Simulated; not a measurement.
# Tl3Pd3Dy3, PBE: a self-consistent calculation at fixed positions

Program: an electronic-structure code (development build), plane waves with its own PAW datasets. The cell is a known structure type with other elements put in, at an estimated volume. It was generated, and needn't be a real material.

## Input

Lengths are in Å, energies in eV and positions fractional. Keys for the starting density, mixing and convergence are left out.

```yaml
crystal:
  lattice:
    - [3.8830022, 6.72555338, 0.0]
    - [-3.8830022, 6.72555338, 0.0]
    - [0.0, 0.0, 3.80700185]
  atoms:
    - { symbol: Tl, position: [0.245, 0.755, 0.0], spin: 0.0 }
    - { symbol: Tl, position: [0.755, 0.0, 0.0], spin: 0.0 }
    - { symbol: Tl, position: [0.0, 0.245, 0.0], spin: 0.0 }
    - { symbol: Pd, position: [0.0, 0.0, 0.5], spin: 1.0 }
    - { symbol: Pd, position: [0.3333, 0.3334, 0.0], spin: -1.0 }
    - { symbol: Pd, position: [0.6667, 0.6666, 0.0], spin: 1.0 }
    - { symbol: Dy, position: [0.585, 0.415, 0.5], spin: -5.0 }
    - { symbol: Dy, position: [0.415, 0.0, 0.5], spin: 5.0 }
    - { symbol: Dy, position: [0.0, 0.585, 0.5], spin: -5.0 }
kpoints:
  mp_grid: { grid: [3, 3, 5], shift: [0.0, 0.0, 0.0] }
magnetization:
  spin_polarized: true
scf:
  occupations: { method: fermi_dirac }
hamiltonian:
  pseudopotentials: { kind: paw }
  xc: pbe
basis:
  ecutwfc: 420
```

## Result

- Free energy: -87072.5229 eV per cell, -9674.7248 eV per atom (its zero depends on the PAW datasets)
- Energy extrapolated to zero smearing: -87072.2370 eV per cell
- Valence electrons: 153
- k-points at the start of the run: 23 (the crystal's symmetry wasn't imposed)
- Spin: collinear
- Total spin moment of the cell: about -4.7 μB

Electrons near each atom are the smooth valence density's integral over a sphere (radii in Å: Tl 1.40, Pd 1.40, Dy 1.40). The spheres may overlap, only waves up to 11 Å⁻¹ are summed, and the values aren't ionic charges. The spin moments are the program's own, from other spheres that don't overlap.

| Atom | Electrons | Spin moment, μB |
|---|---|---|
| Tl 1 | 11.47 | 0.00 |
| Tl 2 | 11.47 | 0.00 |
| Tl 3 | 11.47 | 0.00 |
| Pd 4 | 17.54 | -0.01 |
| Pd 5 | 17.32 | 0.00 |
| Pd 6 | 17.32 | 0.00 |
| Dy 7 | 17.79 | -4.64 |
| Dy 8 | 17.79 | 4.64 |
| Dy 9 | 17.79 | -4.64 |

Long-wave Fourier components of the smooth valence density, as its integral over the cell times exp(-iG·r), in electrons:

| h k l | d, Å | Re | Im |
|---|---|---|---|
| 1 0 0 | 6.726 | -0.88 | 0.00 |
| 0 1 0 | 6.726 | -0.89 | 0.00 |
| 1 1 0 | 6.726 | -0.88 | 0.00 |
| 1 -1 0 | 3.883 | 14.9 | -10.9 |
| 2 1 0 | 3.883 | 14.9 | 10.9 |
| 1 2 0 | 3.883 | 14.9 | -10.9 |
| 0 0 1 | 3.807 | -4.18 | 0.00 |
| 2 0 0 | 3.363 | 18.9 | 0.00 |
| 0 2 0 | 3.363 | 18.9 | 0.00 |
| 2 2 0 | 3.363 | 18.9 | 0.00 |
| 1 0 1 | 3.313 | -7.38 | 0.00 |
| 1 0 -1 | 3.313 | -7.37 | 0.00 |
| 0 1 1 | 3.313 | -7.38 | 0.00 |
| 0 1 -1 | 3.313 | -7.38 | 0.00 |

This state isn't known to be the ground state. An open f shell has many self-consistent states, and a run often ends in a higher one.
